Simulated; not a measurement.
# Sr6, a composed functional: a self-consistent calculation at fixed positions

Program: an electronic-structure code (development build), plane waves with its own PAW datasets. The cell is a slab in vacuum. It was generated, and needn't be a real material.

## Input

Lengths are in Å, energies in eV and positions fractional. Keys for the starting density, mixing and convergence are left out.

```yaml
crystal:
  lattice:
    - [4.273377, 0.0, 0.0]
    - [-2.136075, -3.68238, 0.0]
    - [0.0, 0.0, 33.72510017]
  atoms:
    - { symbol: Sr, position: [0.300271, 0.660363, 0.2520378] }
    - { symbol: Sr, position: [0.453414, 0.703726, 0.44873106] }
    - { symbol: Sr, position: [0.265477, 0.704792, 0.64868469] }
    - { symbol: Sr, position: [0.658074, 0.34393, 0.34653682] }
    - { symbol: Sr, position: [0.580944, 0.279669, 0.53901602] }
    - { symbol: Sr, position: [0.679262, 0.251101, 0.7479622] }
kpoints:
  mp_grid: { grid: [5, 5, 1], shift: [0.0, 0.5, 0.0] }
magnetization:
  spin_polarized: false
scf:
  occupations: { method: fermi_dirac }
  lower_state_search: "off"
hamiltonian:
  pseudopotentials: { kind: paw }
  xc: { exchange: r2scan, correlation: pbe }
efield:
  axis: 3
  dipole_correction: true
basis:
  ecutwfc: 500
```

## Result

- Free energy: -21326.8880 eV per cell, -3554.4813 eV per atom (its zero depends on the PAW datasets)
- Energy extrapolated to zero smearing: -21326.7550 eV per cell
- Valence electrons: 60
- k-points at the start of the run: 13
- Spin: not polarised

Electrons near each atom are the smooth valence density's integral over a sphere (radii in Å: Sr 1.40). The spheres may overlap, only waves up to 11 Å⁻¹ are summed, and the values aren't ionic charges.

| Atom | Electrons |
|---|---|
| Sr 1 | 7.94 |
| Sr 2 | 7.97 |
| Sr 3 | 7.94 |
| Sr 4 | 7.96 |
| Sr 5 | 7.96 |
| Sr 6 | 7.93 |

Long-wave Fourier components of the smooth valence density, as its integral over the cell times exp(-iG·r), in electrons:

| h k l | d, Å | Re | Im |
|---|---|---|---|
| 0 0 1 | 33.725 | -30.8 | -0.91 |
| 0 0 2 | 16.863 | -9.27 | 1.08 |
| 0 0 3 | 11.242 | 6.37 | -0.61 |
| 0 0 4 | 8.431 | 11.0 | 0.30 |
| 0 0 5 | 6.745 | -4.26 | -0.53 |
| 0 0 6 | 5.621 | -4.50 | 0.67 |
| 0 0 7 | 4.818 | -6.00 | 0.13 |
| 0 0 8 | 4.216 | 8.17 | -2.01 |
| 0 0 9 | 3.747 | 14.6 | 4.10 |
| 1 0 0 | 3.696 | -17.7 | -0.04 |
| 1 -1 0 | 3.696 | -17.4 | -0.90 |
| 0 1 0 | 3.682 | -10.1 | -0.27 |
| 1 0 1 | 3.675 | 8.59 | 1.42 |
| 1 0 -1 | 3.675 | 14.8 | -2.33 |

This state isn't known to be the ground state.
